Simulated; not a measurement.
# TeCuGa3, PBE: a self-consistent calculation at fixed positions

Program: an electronic-structure code (development build), plane waves with its own PAW datasets. The cell is a known structure type with other elements put in, at an estimated volume. It was generated, and needn't be a real material.

## Input

Lengths are in Å, energies in eV and positions fractional. Keys for the starting density, mixing and convergence are left out.

```yaml
crystal:
  lattice:
    - [0.0, 4.229217, 0.0]
    - [4.229217, 0.0, 0.0]
    - [2.114608, 2.114608, -5.194669]
  atoms:
    - { symbol: Te, position: [0.1365, 0.1365, 0.727] }
    - { symbol: Cu, position: [0.5221, 0.5221, 0.9558] }
    - { symbol: Ga, position: [0.8858, 0.3858, 0.2284] }
    - { symbol: Ga, position: [0.3858, 0.8858, 0.2284] }
    - { symbol: Ga, position: [0.7504, 0.7504, 0.4992] }
kpoints:
  mp_grid: { grid: [5, 5, 4], shift: [0.5, 0.5, 0.5] }
magnetization:
  spin_polarized: false
scf:
  occupations: { method: fermi_dirac, width: 0.0137 }
  lower_state_search: "off"
hamiltonian:
  pseudopotentials: { kind: paw }
  xc: pbe
basis:
  ecutwfc: 420
```

## Result

- Free energy: -24953.4093 eV per cell, -4990.6819 eV per atom (its zero depends on the PAW datasets)
- Energy extrapolated to zero smearing: -24953.4080 eV per cell
- Valence electrons: 74
- k-points at the start of the run: 30
- Spin: not polarised

Electrons near each atom are the smooth valence density's integral over a sphere (radii in Å: Te 1.40, Cu 1.40, Ga 1.40). The spheres may overlap, only waves up to 11 Å⁻¹ are summed, and the values aren't ionic charges.

| Atom | Electrons |
|---|---|
| Te 1 | 13.95 |
| Cu 2 | 18.67 |
| Ga 3 | 12.08 |
| Ga 4 | 12.08 |
| Ga 5 | 12.28 |

Long-wave Fourier components of the smooth valence density, as its integral over the cell times exp(-iG·r), in electrons:

| h k l | d, Å | Re | Im |
|---|---|---|---|
| 0 0 1 | 5.195 | 6.45 | -4.71 |
| 0 1 1 | 3.917 | -8.45 | -3.88 |
| 1 0 1 | 3.917 | -8.45 | -3.88 |
| 0 1 0 | 3.917 | -8.44 | 3.88 |
| 1 0 0 | 3.917 | -8.44 | 3.88 |
| 1 1 1 | 2.990 | 14.9 | 0.00 |
| 1 -1 0 | 2.990 | 14.9 | 0.00 |
| 0 1 2 | 2.679 | -19.7 | 7.46 |
| 1 0 2 | 2.679 | -19.7 | 7.46 |
| 0 1 -1 | 2.679 | -19.7 | -7.47 |
| 1 0 -1 | 2.679 | -19.7 | -7.47 |
| 0 0 2 | 2.597 | -4.09 | 0.44 |
| 1 1 2 | 2.592 | 1.27 | 28.1 |
| 1 -1 1 | 2.592 | 1.27 | 28.1 |

This state isn't known to be the ground state.
